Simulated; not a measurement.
# S2HgCs2, PBE: a self-consistent calculation at fixed positions

Program: an electronic-structure code (development build), plane waves with its own PAW datasets. The cell is a known structure type with other elements put in, at an estimated volume. It was generated, and needn't be a real material.

## Input

Lengths are in Å, energies in eV and positions fractional. Keys for the starting density, mixing and convergence are left out.

```yaml
crystal:
  lattice:
    - [0.0, 4.635695, 0.0]
    - [4.635695, 0.0, 0.0]
    - [2.317848, 2.317848, -7.731487]
  atoms:
    - { symbol: S, position: [0.136, 0.136, 0.728] }
    - { symbol: S, position: [0.864, 0.864, 0.272] }
    - { symbol: Hg, position: [0.0, 0.0, 0.0] }
    - { symbol: Cs, position: [0.343, 0.343, 0.314] }
    - { symbol: Cs, position: [0.657, 0.657, 0.686] }
kpoints:
  mp_grid: { grid: [4, 4, 3], shift: [0.5, 0.5, 0.0] }
magnetization:
  spin_polarized: false
scf:
  occupations: { method: fermi_dirac }
  lower_state_search: "off"
hamiltonian:
  pseudopotentials: { kind: paw }
  xc: pbe
basis:
  ecutwfc: 420
```

## Result

- Free energy: -26961.9788 eV per cell, -5392.3958 eV per atom (its zero depends on the PAW datasets)
- Energy extrapolated to zero smearing: -26961.9788 eV per cell
- Valence electrons: 50
- k-points at the start of the run: 16
- Spin: not polarised

Electrons near each atom are the smooth valence density's integral over a sphere (radii in Å: S 1.32, Hg 1.40, Cs 1.40). The spheres may overlap, only waves up to 11 Å⁻¹ are summed, and the values aren't ionic charges.

| Atom | Electrons |
|---|---|
| S 1 | 5.67 |
| S 2 | 5.67 |
| Hg 3 | 19.15 |
| Cs 4 | 6.73 |
| Cs 5 | 6.73 |

Long-wave Fourier components of the smooth valence density, as its integral over the cell times exp(-iG·r), in electrons:

| h k l | d, Å | Re | Im |
|---|---|---|---|
| 0 0 1 | 7.731 | 11.0 | 0.00 |
| 0 1 0 | 4.440 | 15.7 | 0.00 |
| 0 1 1 | 4.440 | 15.7 | 0.00 |
| 1 0 0 | 4.440 | 15.7 | 0.00 |
| 1 0 1 | 4.440 | 15.7 | 0.00 |
| 0 0 2 | 3.866 | 0.84 | 0.00 |
| 0 1 2 | 3.447 | 15.8 | 0.00 |
| 1 0 2 | 3.447 | 15.8 | 0.00 |
| 0 1 -1 | 3.447 | 15.8 | 0.00 |
| 1 0 -1 | 3.447 | 15.8 | 0.00 |
| 1 1 1 | 3.278 | 26.5 | 0.00 |
| 1 -1 0 | 3.278 | 26.5 | 0.00 |
| 1 1 2 | 3.018 | 9.37 | 0.00 |
| 1 -1 1 | 3.018 | 9.37 | 0.00 |

This state isn't known to be the ground state.
